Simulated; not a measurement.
# Na2Eu2As2S8, PBE: a self-consistent calculation at fixed positions

Program: an electronic-structure code (development build), plane waves with its own PAW datasets. The cell is strained, with displaced atoms. It was generated, and needn't be a real material.

## Input

Lengths are in Å, energies in eV and positions fractional. Keys for the starting density, mixing and convergence are left out.

```yaml
crystal:
  lattice:
    - [-10.323877, -0.233519, 0.061509]
    - [-0.137138, -5.193432, 3.371728]
    - [0.095529, 5.294621, 3.520765]
  atoms:
    - { symbol: Na, position: [0.737465, 0.77961, 0.405481] }
    - { symbol: Na, position: [0.244197, 0.396221, 0.774277] }
    - { symbol: Eu, position: [0.506425, 0.021361, 0.034946] }
    - { symbol: Eu, position: [0.00322, 0.023943, 0.037901] }
    - { symbol: As, position: [0.259595, 0.780267, 0.34156] }
    - { symbol: As, position: [0.738918, 0.35999, 0.786715] }
    - { symbol: S, position: [0.42401, 0.620195, 0.168523] }
    - { symbol: S, position: [0.56574, 0.184426, 0.604099] }
    - { symbol: S, position: [0.077283, 0.60487, 0.186013] }
    - { symbol: S, position: [0.937426, 0.155607, 0.593934] }
    - { symbol: S, position: [0.256057, 0.857292, 0.723241] }
    - { symbol: S, position: [0.748293, 0.72532, 0.855895] }
    - { symbol: S, position: [0.747287, 0.320453, 0.136609] }
    - { symbol: S, position: [0.24401, 0.132785, 0.315264] }
kpoints:
  mp_grid: { grid: [2, 3, 3], shift: [0.0, 0.5, 0.5] }
magnetization:
  spin_polarized: false
scf:
  occupations: { method: fermi_dirac }
  lower_state_search: "off"
hamiltonian:
  pseudopotentials: { kind: paw }
  xc: pbe
basis:
  ecutwfc: 420
```

## Result

- Free energy: -37433.1849 eV per cell, -2673.7989 eV per atom (its zero depends on the PAW datasets)
- Energy extrapolated to zero smearing: -37432.2529 eV per cell
- Valence electrons: 130
- k-points at the start of the run: 10
- Spin: not polarised

Electrons near each atom are the smooth valence density's integral over a sphere (radii in Å: Na 1.40, Eu 1.40, As 1.40, S 1.32). The spheres may overlap, only waves up to 11 Å⁻¹ are summed, and the values aren't ionic charges.

| Atom | Electrons |
|---|---|
| Na 1 | 8.24 |
| Na 2 | 8.22 |
| Eu 3 | 14.61 |
| Eu 4 | 14.59 |
| As 5 | 14.58 |
| As 6 | 14.34 |
| S 7 | 5.49 |
| S 8 | 5.32 |
| S 9 | 5.30 |
| S 10 | 5.16 |
| S 11 | 5.28 |
| S 12 | 5.42 |
| S 13 | 5.29 |
| S 14 | 5.33 |

Long-wave Fourier components of the smooth valence density, as its integral over the cell times exp(-iG·r), in electrons:

| h k l | d, Å | Re | Im |
|---|---|---|---|
| 1 0 0 | 10.316 | -2.29 | -0.49 |
| 0 0 1 | 5.836 | 17.4 | -3.69 |
| 0 1 0 | 5.681 | 17.6 | 0.18 |
| 0 1 -1 | 5.238 | -14.3 | 3.34 |
| 2 0 0 | 5.158 | -20.7 | -4.07 |
| 1 0 -1 | 5.110 | 16.3 | 6.46 |
| 1 1 0 | 5.052 | 15.9 | -7.40 |
| 1 0 1 | 5.049 | -16.3 | 5.37 |
| 1 -1 0 | 4.904 | -14.6 | -4.69 |
| 1 1 -1 | 4.758 | 0.78 | 1.15 |
| 1 -1 1 | 4.588 | 2.28 | 1.66 |
| 2 0 -1 | 3.892 | 24.3 | 9.63 |
| 2 1 0 | 3.887 | 26.0 | -9.82 |
| 2 0 1 | 3.838 | 27.5 | -12.5 |

This state isn't known to be the ground state.
